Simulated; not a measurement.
# CrCaF6, PBE +U with spin-orbit coupling: a self-consistent calculation at fixed positions

Program: an electronic-structure code (development build), plane waves with its own PAW datasets. The cell is strained, with displaced atoms. It was generated, and needn't be a real material.

## Input

Lengths are in Å, energies in eV and positions fractional. Keys for the starting density, mixing and convergence are left out.

```yaml
crystal:
  lattice:
    - [2.665978, 4.630526, -0.061669]
    - [-2.617434, 4.602499, 0.004038]
    - [-0.074274, -3.107093, 4.584956]
  atoms:
    - { symbol: Cr, position: [0.992549, 0.007278, 0.001743], spin: 3, spin_axis: [0.34518, 0.90879, -0.2344] }
    - { symbol: Ca, position: [0.501157, 0.499922, 0.499552] }
    - { symbol: F, position: [0.215097, 0.62517, 0.769261] }
    - { symbol: F, position: [0.918658, 0.233868, 0.773414] }
    - { symbol: F, position: [0.636018, 0.920329, 0.780966] }
    - { symbol: F, position: [0.786544, 0.377307, 0.228403] }
    - { symbol: F, position: [0.078006, 0.774574, 0.22042] }
    - { symbol: F, position: [0.362463, 0.082775, 0.220316] }
kpoints:
  mp_grid: { grid: [4, 4, 4], shift: [0.5, 0.5, 0.0] }
magnetization:
  noncollinear: true
  spin_orbit: true
scf:
  occupations: { method: gaussian, width: 0.0359 }
hamiltonian:
  pseudopotentials: { kind: paw_fr }
  xc: pbe
  hubbard:
    projectors: all-electron-ortho-atomic
    sites: [{ species: Cr, l: d, u_eff: 6.97 }]
basis:
  ecutwfc: 420
```

## Result

- Free energy: -10047.1306 eV per cell, -1255.8913 eV per atom (its zero depends on the PAW datasets)
- Energy extrapolated to zero smearing: -10047.1306 eV per cell
- Valence electrons: 66
- k-points at the start of the run: 64
- Spin: spinor wavefunctions
- Total spin moment of the cell: about (0.9, 1.8, 0.3) μB

Electrons near each atom are the smooth valence density's integral over a sphere (radii in Å: Cr 1.40, Ca 1.40, F 0.96). The spheres may overlap, only waves up to 11 Å⁻¹ are summed, and the values aren't ionic charges. The spin moments are the program's own, under a smooth weight round each atom that overlaps its neighbours', so an atom can show some of a neighbour's spin and they needn't add up to the total.

| Atom | Electrons | Spin moment (x, y, z), μB |
|---|---|---|
| Cr 1 | 14.43 | 0.90, 1.73, 0.30 |
| Ca 2 | 8.58 | 0.00, 0.00, 0.00 |
| F 3 | 6.70 | 0.03, 0.06, 0.01 |
| F 4 | 6.72 | 0.04, 0.09, 0.01 |
| F 5 | 6.73 | 0.05, 0.10, 0.02 |
| F 6 | 6.71 | 0.05, 0.09, 0.01 |
| F 7 | 6.73 | 0.06, 0.11, 0.02 |
| F 8 | 6.72 | 0.04, 0.09, 0.02 |

Eigenvalues of the Hubbard occupation matrices (spin and orbital together):

- Cr 1 3d: 0.10 0.10 0.13 0.26 0.27 0.28 0.36 0.37 0.97 0.97

Long-wave Fourier components of the smooth valence density, as the integral over the cell of the density times exp(-iG·r), in electrons:

| h k l | d, Å | Re | Im |
|---|---|---|---|
| 0 0 1 | 4.564 | 9.92 | -0.08 |
| 1 1 -1 | 4.391 | 8.33 | 0.25 |
| 0 1 0 | 4.350 | 7.28 | -0.58 |
| 1 0 0 | 4.328 | 9.34 | 0.59 |
| 1 0 -1 | 3.872 | 20.6 | 0.66 |
| 1 1 0 | 3.805 | 18.9 | -0.17 |
| 0 1 -1 | 3.771 | 20.2 | 0.03 |
| 1 1 -2 | 2.766 | 12.6 | 0.72 |
| 0 1 1 | 2.759 | 12.7 | -0.51 |
| 1 0 1 | 2.711 | 11.5 | 0.20 |
| 2 1 -1 | 2.671 | -0.10 | 0.49 |
| 1 2 -1 | 2.647 | -1.92 | 0.33 |
| 1 -1 0 | 2.641 | -1.02 | 0.54 |
| 1 0 -2 | 2.383 | 0.79 | 0.97 |

This state isn't known to be the ground state.
